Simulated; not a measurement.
# Lu6Sb2Fe, PBE: a self-consistent calculation at fixed positions

Program: an electronic-structure code (development build), plane waves with its own PAW datasets. The cell is strained, with displaced atoms. It was generated, and needn't be a real material.

## Input

Lengths are in Å, energies in eV and positions fractional. Keys for the starting density, mixing and convergence are left out.

```yaml
crystal:
  lattice:
    - [7.863121, -0.048089, -0.097265]
    - [-3.973207, 6.639692, 0.114729]
    - [-0.050101, 0.039314, 3.986206]
  atoms:
    - { symbol: Lu, position: [0.631087, 0.03669, 0.471835] }
    - { symbol: Lu, position: [0.394022, 0.363938, 0.522301] }
    - { symbol: Lu, position: [0.006741, 0.615012, 0.501556] }
    - { symbol: Sb, position: [0.344676, 0.670326, 0.012078] }
    - { symbol: Sb, position: [0.681982, 0.353913, 0.966159] }
    - { symbol: Lu, position: [0.270671, 0.032439, 0.012987] }
    - { symbol: Lu, position: [0.757317, 0.731504, 0.983815] }
    - { symbol: Lu, position: [0.025445, 0.234189, 0.991382] }
    - { symbol: Fe, position: [0.011817, 0.947031, 0.549587] }
kpoints:
  mp_grid: { grid: [3, 3, 5], shift: [0.5, 0.0, 0.5] }
magnetization:
  spin_polarized: false
scf:
  occupations: { method: fermi_dirac }
  lower_state_search: "off"
hamiltonian:
  pseudopotentials: { kind: paw }
  xc: pbe
basis:
  ecutwfc: 420
```

## Result

- Free energy: -105846.8176 eV per cell, -11760.7575 eV per atom (its zero depends on the PAW datasets)
- Energy extrapolated to zero smearing: -105846.6941 eV per cell
- Valence electrons: 196
- k-points at the start of the run: 23
- Spin: not polarised

Electrons near each atom are the smooth valence density's integral over a sphere (radii in Å: Lu 1.40, Sb 1.40, Fe 1.40). The spheres may overlap, only waves up to 11 Å⁻¹ are summed, and the values aren't ionic charges.

| Atom | Electrons |
|---|---|
| Lu 1 | 22.86 |
| Lu 2 | 23.03 |
| Lu 3 | 23.01 |
| Sb 4 | 13.30 |
| Sb 5 | 13.52 |
| Lu 6 | 23.19 |
| Lu 7 | 23.15 |
| Lu 8 | 22.98 |
| Fe 9 | 15.91 |

Long-wave Fourier components of the smooth valence density, as its integral over the cell times exp(-iG·r), in electrons:

| h k l | d, Å | Re | Im |
|---|---|---|---|
| 1 -1 0 | 6.794 | 17.3 | -16.2 |
| 1 0 0 | 6.722 | 12.0 | -1.86 |
| 0 1 0 | 6.614 | 11.8 | -5.98 |
| 0 0 1 | 3.985 | 9.26 | 6.53 |
| 2 -1 0 | 3.930 | -4.64 | -9.88 |
| 1 -2 0 | 3.866 | -12.2 | 4.92 |
| 1 1 0 | 3.826 | -16.1 | 10.5 |
| 1 -1 -1 | 3.485 | 11.6 | -3.71 |
| 1 0 -1 | 3.445 | 5.04 | -7.62 |
| 0 1 1 | 3.443 | 5.16 | -4.85 |
| 1 0 1 | 3.411 | 2.11 | 2.41 |
| 2 -2 0 | 3.397 | 8.26 | -14.2 |
| 1 -1 1 | 3.391 | 20.1 | 16.1 |
| 0 1 -1 | 3.384 | 3.21 | 2.87 |

This state isn't known to be the ground state.
